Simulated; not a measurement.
# F6TiRb2K, PBE +U: a self-consistent calculation at fixed positions

Program: an electronic-structure code (development build), plane waves with its own PAW datasets. The cell matches entry 1540114 of the Crystallography Open Database, at 1.008 times its volume per atom.

## Input

Lengths are in Å, energies in eV and positions fractional. Keys for the starting density, mixing and convergence are left out.

```yaml
crystal:
  lattice:
    - [0.0, 4.466969, 4.466969]
    - [4.466969, 0.0, 4.466969]
    - [4.466969, 4.466969, 0.0]
  atoms:
    - { symbol: F, position: [0.7807, 0.2193, 0.2193] }
    - { symbol: F, position: [0.2193, 0.7807, 0.2193] }
    - { symbol: F, position: [0.2193, 0.7807, 0.7807] }
    - { symbol: F, position: [0.7807, 0.2193, 0.7807] }
    - { symbol: F, position: [0.2193, 0.2193, 0.7807] }
    - { symbol: F, position: [0.7807, 0.7807, 0.2193] }
    - { symbol: Ti, position: [0.0, 0.0, 0.0] }
    - { symbol: Rb, position: [0.25, 0.25, 0.25] }
    - { symbol: Rb, position: [0.75, 0.75, 0.75] }
    - { symbol: K, position: [0.5, 0.5, 0.5] }
kpoints:
  mp_grid: { grid: [4, 4, 4], shift: [0.0, 0.0, 0.0] }
magnetization:
  spin_polarized: true
scf:
  occupations: { method: fermi_dirac }
hamiltonian:
  pseudopotentials: { kind: paw }
  xc: pbe
  hubbard:
    projectors: all-electron-ortho-atomic
    sites: [{ species: Ti, l: d, u_eff: 3.3 }, { species: F, l: p, u_eff: 0.0 }]
    v: [{ species: [Ti, F], l: [d, p], v: 1.0, r_cut: 2.351 }]
total_charge: -1
basis:
  ecutwfc: 420
```

## Result

- Free energy: -15426.3871 eV per cell, -1542.6387 eV per atom (its zero depends on the PAW datasets)
- Energy extrapolated to zero smearing: -15426.3462 eV per cell
- Valence electrons: 82
- k-points at the start of the run: 36 (the crystal's symmetry wasn't imposed)
- Spin: collinear
- Total spin moment of the cell: about 1.8 μB

Electrons near each atom are the smooth valence density's integral over a sphere (radii in Å: F 0.96, Ti 1.40, Rb 1.40, K 1.40). The spheres may overlap, only waves up to 11 Å⁻¹ are summed, and the values aren't ionic charges. The spin moments are the program's own, from other spheres that don't overlap.

| Atom | Electrons | Spin moment, μB |
|---|---|---|
| F 1 | 6.75 | 0.01 |
| F 2 | 6.75 | 0.01 |
| F 3 | 6.75 | 0.01 |
| F 4 | 6.75 | 0.01 |
| F 5 | 6.75 | 0.01 |
| F 6 | 6.75 | 0.01 |
| Ti 7 | 12.03 | 1.14 |
| Rb 8 | 7.47 | 0.01 |
| Rb 9 | 7.47 | 0.01 |
| K 10 | 7.97 | 0.00 |

Long-wave Fourier components of the smooth valence density, as its integral over the cell times exp(-iG·r), in electrons:

| h k l | d, Å | Re | Im |
|---|---|---|---|
| 0 0 1 | 5.158 | 10.3 | 0.00 |
| 0 1 0 | 5.158 | 10.3 | 0.00 |
| 1 0 0 | 5.158 | 10.3 | 0.00 |
| 1 1 1 | 5.158 | 10.3 | 0.00 |
| 0 1 1 | 4.467 | 17.6 | 0.00 |
| 1 0 1 | 4.467 | 17.7 | 0.00 |
| 1 1 0 | 4.467 | 17.7 | 0.00 |
| 0 1 -1 | 3.159 | 12.2 | 0.00 |
| 1 0 -1 | 3.159 | 12.1 | 0.00 |
| 1 1 2 | 3.159 | 12.1 | 0.00 |
| 1 2 1 | 3.159 | 12.2 | 0.00 |
| 1 -1 0 | 3.159 | 12.2 | 0.00 |
| 2 1 1 | 3.159 | 12.0 | 0.00 |
| 0 1 2 | 2.694 | 0.45 | 0.00 |

This state isn't known to be the ground state.
